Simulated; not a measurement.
# K2As2O8H4, PBE: a self-consistent calculation at fixed positions

Program: an electronic-structure code (development build), plane waves with its own PAW datasets. The cell is a known structure type with other elements put in, then strained and with its atoms displaced. It was generated, and needn't be a real material.

## Input

Lengths are in Å, energies in eV and positions fractional. Keys for the starting density, mixing and convergence are left out.

```yaml
crystal:
  lattice:
    - [-3.691197, 3.677296, 3.452774]
    - [3.683608, -3.623199, 3.387017]
    - [3.706539, 3.638541, -3.395107]
  atoms:
    - { symbol: K, position: [0.495629, 0.512924, 0.018647] }
    - { symbol: K, position: [0.228055, 0.745339, 0.514674] }
    - { symbol: As, position: [0.028569, 0.042693, 0.008133] }
    - { symbol: As, position: [0.770128, 0.255751, 0.505821] }
    - { symbol: O, position: [0.206664, 0.269936, 0.220889] }
    - { symbol: O, position: [0.718565, 0.952087, 0.926761] }
    - { symbol: O, position: [0.059864, 0.006724, 0.773206] }
    - { symbol: O, position: [0.987812, 0.724403, 0.019429] }
    - { symbol: O, position: [0.53338, 0.24874, 0.574227] }
    - { symbol: O, position: [0.026002, 0.470571, 0.741158] }
    - { symbol: O, position: [0.712535, 0.965784, 0.456208] }
    - { symbol: O, position: [0.76395, 0.314392, 0.287902] }
    - { symbol: H, position: [0.369008, 0.305835, 0.411968] }
    - { symbol: H, position: [0.739203, 0.140369, 0.117803] }
    - { symbol: H, position: [0.890863, 0.977764, 0.602041] }
    - { symbol: H, position: [0.004913, 0.61209, 0.886454] }
kpoints:
  mp_grid: { grid: [4, 4, 4], shift: [0.0, 0.0, 0.0] }
magnetization:
  spin_polarized: false
scf:
  occupations: { method: tetrahedron }
  lower_state_search: "off"
hamiltonian:
  pseudopotentials: { kind: paw }
  xc: pbe
basis:
  ecutwfc: 420
```

## Result

- Free energy: -17380.9054 eV per cell, -1086.3066 eV per atom (its zero depends on the PAW datasets)
- Valence electrons: 100
- k-points at the start of the run: 36
- Spin: not polarised

Electrons near each atom are the smooth valence density's integral over a sphere (radii in Å: K 1.40, As 1.40, O 0.95, H 0.66). The spheres may overlap, only waves up to 11 Å⁻¹ are summed, and the values aren't ionic charges.

| Atom | Electrons |
|---|---|
| K 1 | 7.87 |
| K 2 | 7.88 |
| As 3 | 19.42 |
| As 4 | 19.36 |
| O 5 | 6.72 |
| O 6 | 5.88 |
| O 7 | 6.19 |
| O 8 | 5.89 |
| O 9 | 5.85 |
| O 10 | 6.23 |
| O 11 | 6.02 |
| O 12 | 6.17 |
| H 13 | 0.68 |
| H 14 | 0.76 |
| H 15 | 0.95 |
| H 16 | 1.30 |

Long-wave Fourier components of the smooth valence density, as its integral over the cell times exp(-iG·r), in electrons:

| h k l | d, Å | Re | Im |
|---|---|---|---|
| 0 0 1 | 5.210 | 0.30 | 2.81 |
| 1 -1 0 | 5.188 | -1.35 | 2.82 |
| 1 0 0 | 5.036 | 18.7 | 13.3 |
| 1 0 -1 | 5.025 | 12.8 | -17.3 |
| 0 1 0 | 5.014 | 11.7 | -17.6 |
| 0 1 -1 | 4.957 | 12.8 | 10.2 |
| 1 -1 -1 | 3.695 | 34.8 | 2.82 |
| 1 -1 1 | 3.658 | 37.4 | -1.64 |
| 1 1 -1 | 3.420 | -0.54 | -3.77 |
| 0 1 1 | 2.981 | -1.45 | 14.9 |
| 2 -1 -1 | 2.977 | 17.7 | -1.26 |
| 1 0 1 | 2.975 | 13.5 | -3.56 |
| 2 -1 0 | 2.970 | -3.37 | -17.3 |
| 1 0 -2 | 2.969 | 4.38 | 11.1 |

This state isn't known to be the ground state.
